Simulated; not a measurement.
# O6Ti2La2, r2SCAN: a self-consistent calculation at fixed positions

Program: an electronic-structure code (development build), plane waves with its own PAW datasets. The cell matches entry 4124868 of the Crystallography Open Database, at 0.973 times its volume per atom.

## Input

Lengths are in Å, energies in eV and positions fractional. Keys for the starting density, mixing and convergence are left out.

```yaml
crystal:
  lattice:
    - [3.88366917, 0.0, 0.0]
    - [0.0, 3.88366917, 0.0]
    - [0.0, 0.0, 7.76733833]
  atoms:
    - { symbol: O, position: [0.5, 0.5, 0.0] }
    - { symbol: O, position: [0.5, 0.5, 0.5] }
    - { symbol: O, position: [0.0, 0.5, 0.25] }
    - { symbol: O, position: [0.0, 0.5, 0.75] }
    - { symbol: O, position: [0.5, 0.0, 0.25] }
    - { symbol: O, position: [0.5, 0.0, 0.75] }
    - { symbol: Ti, position: [0.5, 0.5, 0.25], spin: 1.0 }
    - { symbol: Ti, position: [0.5, 0.5, 0.75], spin: 1.0 }
    - { symbol: La, position: [0.0, 0.0, 0.0] }
    - { symbol: La, position: [0.0, 0.0, 0.5] }
kpoints:
  mp_grid: { grid: [5, 5, 3], shift: [0.5, 0.5, 0.0] }
magnetization:
  spin_polarized: true
scf:
  occupations: { method: gaussian, width: 0.0296 }
hamiltonian:
  pseudopotentials: { kind: paw }
  xc: r2scan
basis:
  ecutwfc: 500
```

## Result

- Free energy: -20968.7626 eV per cell, -2096.8763 eV per atom (its zero depends on the PAW datasets)
- Energy extrapolated to zero smearing: -20968.7618 eV per cell
- Valence electrons: 82
- k-points at the start of the run: 12
- Spin: collinear
- Total spin moment of the cell: about 0.2 μB

Electrons near each atom are the smooth valence density's integral over a sphere (radii in Å: O 0.95, Ti 1.40, La 1.40). The spheres may overlap, only waves up to 11 Å⁻¹ are summed, and the values aren't ionic charges. The spin moments are the program's own, from other spheres that don't overlap.

| Atom | Electrons | Spin moment, μB |
|---|---|---|
| O 1 | 5.81 | 0.00 |
| O 2 | 5.81 | 0.00 |
| O 3 | 5.81 | 0.00 |
| O 4 | 5.81 | 0.00 |
| O 5 | 5.81 | 0.00 |
| O 6 | 5.81 | 0.00 |
| Ti 7 | 12.35 | 0.07 |
| Ti 8 | 12.35 | 0.07 |
| La 9 | 8.14 | 0.01 |
| La 10 | 8.14 | 0.01 |

Long-wave Fourier components of the smooth valence density, as its integral over the cell times exp(-iG·r), in electrons:

| h k l | d, Å | Re | Im |
|---|---|---|---|
| 0 1 0 | 3.884 | -16.1 | 0.00 |
| 1 0 0 | 3.884 | -16.1 | 0.00 |
| 0 0 2 | 3.884 | -16.1 | 0.00 |
| 1 1 0 | 2.746 | 11.8 | 0.00 |
| 1 -1 0 | 2.746 | 11.8 | 0.00 |
| 0 1 2 | 2.746 | 11.8 | 0.00 |
| 0 1 -2 | 2.746 | 11.8 | 0.00 |
| 1 0 2 | 2.746 | 11.8 | 0.00 |
| 1 0 -2 | 2.746 | 11.8 | 0.00 |
| 1 1 2 | 2.242 | 14.4 | 0.00 |
| 1 1 -2 | 2.242 | 14.4 | 0.00 |
| 1 -1 2 | 2.242 | 14.4 | 0.00 |
| 1 -1 -2 | 2.242 | 14.4 | 0.00 |
| 0 2 0 | 1.942 | 29.3 | 0.00 |

This state isn't known to be the ground state.
